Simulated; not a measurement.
# Sr2CuAu2Cl2, a composed functional: a self-consistent calculation at fixed positions

Program: an electronic-structure code (development build), plane waves with its own PAW datasets. The cell is a known structure type with other elements put in, then strained and with its atoms displaced. It was generated, and needn't be a real material.

## Input

Lengths are in Å, energies in eV and positions fractional. Keys for the starting density, mixing and convergence are left out.

```yaml
crystal:
  lattice:
    - [0.055514, 4.238702, -0.03641]
    - [4.279539, 0.055514, -0.087073]
    - [2.338584, 2.218636, -8.541301]
  atoms:
    - { symbol: Sr, position: [0.378328, 0.389867, 0.213016] }
    - { symbol: Sr, position: [0.613875, 0.603195, 0.781957] }
    - { symbol: Cu, position: [0.012606, 4.1e-05, 0.994244], spin: 1.0 }
    - { symbol: Au, position: [0.506992, 0.008663, 3.1e-05] }
    - { symbol: Au, position: [0.99463, 0.478742, 0.997231] }
    - { symbol: Cl, position: [0.189963, 0.170921, 0.634652] }
    - { symbol: Cl, position: [0.814329, 0.80578, 0.363986] }
kpoints:
  mp_grid: { grid: [5, 5, 2], shift: [0.0, 0.0, 0.5] }
magnetization:
  spin_polarized: true
scf:
  occupations: { method: gaussian, width: 0.0576 }
hamiltonian:
  pseudopotentials: { kind: paw }
  xc:
    exchange: { pbe: { weight: 1.0, kappa: 1.037, mu: 0.1035 } }
    correlation: pbe
basis:
  ecutwfc: 420
```

## Result

- Free energy: -41547.9189 eV per cell, -5935.4170 eV per atom (its zero depends on the PAW datasets)
- Energy extrapolated to zero smearing: -41547.9168 eV per cell
- Valence electrons: 91
- k-points at the start of the run: 25
- Spin: collinear, with every site's spin moment under 0.01 μB

Electrons near each atom are the smooth valence density's integral over a sphere (radii in Å: Sr 1.40, Cu 1.40, Au 1.40, Cl 1.28). The spheres may overlap, only waves up to 11 Å⁻¹ are summed, and the values aren't ionic charges.

| Atom | Electrons |
|---|---|
| Sr 1 | 8.19 |
| Sr 2 | 8.18 |
| Cu 3 | 20.62 |
| Au 4 | 18.59 |
| Au 5 | 18.57 |
| Cl 6 | 6.16 |
| Cl 7 | 6.15 |

Long-wave Fourier components of the smooth valence density, as its integral over the cell times exp(-iG·r), in electrons:

| h k l | d, Å | Re | Im |
|---|---|---|---|
| 0 0 1 | 8.473 | 49.1 | 0.99 |
| 0 0 2 | 4.237 | 33.2 | 1.32 |
| 0 1 1 | 4.186 | 10.8 | -2.46 |
| 1 0 1 | 4.127 | 10.4 | 0.21 |
| 0 1 0 | 4.107 | 10.6 | -2.62 |
| 1 0 0 | 4.095 | 10.8 | -0.45 |
| 0 1 2 | 3.477 | 12.3 | -2.22 |
| 1 0 2 | 3.416 | 11.3 | 1.62 |
| 1 0 -1 | 3.364 | 12.6 | -0.81 |
| 0 1 -1 | 3.345 | 12.0 | -3.24 |
| 1 1 1 | 3.049 | 7.84 | -0.59 |
| 1 -1 0 | 2.972 | 7.40 | -0.70 |
| 1 1 2 | 2.906 | -9.85 | -1.36 |
| 1 1 0 | 2.833 | -10.8 | -2.07 |

This state isn't known to be the ground state.
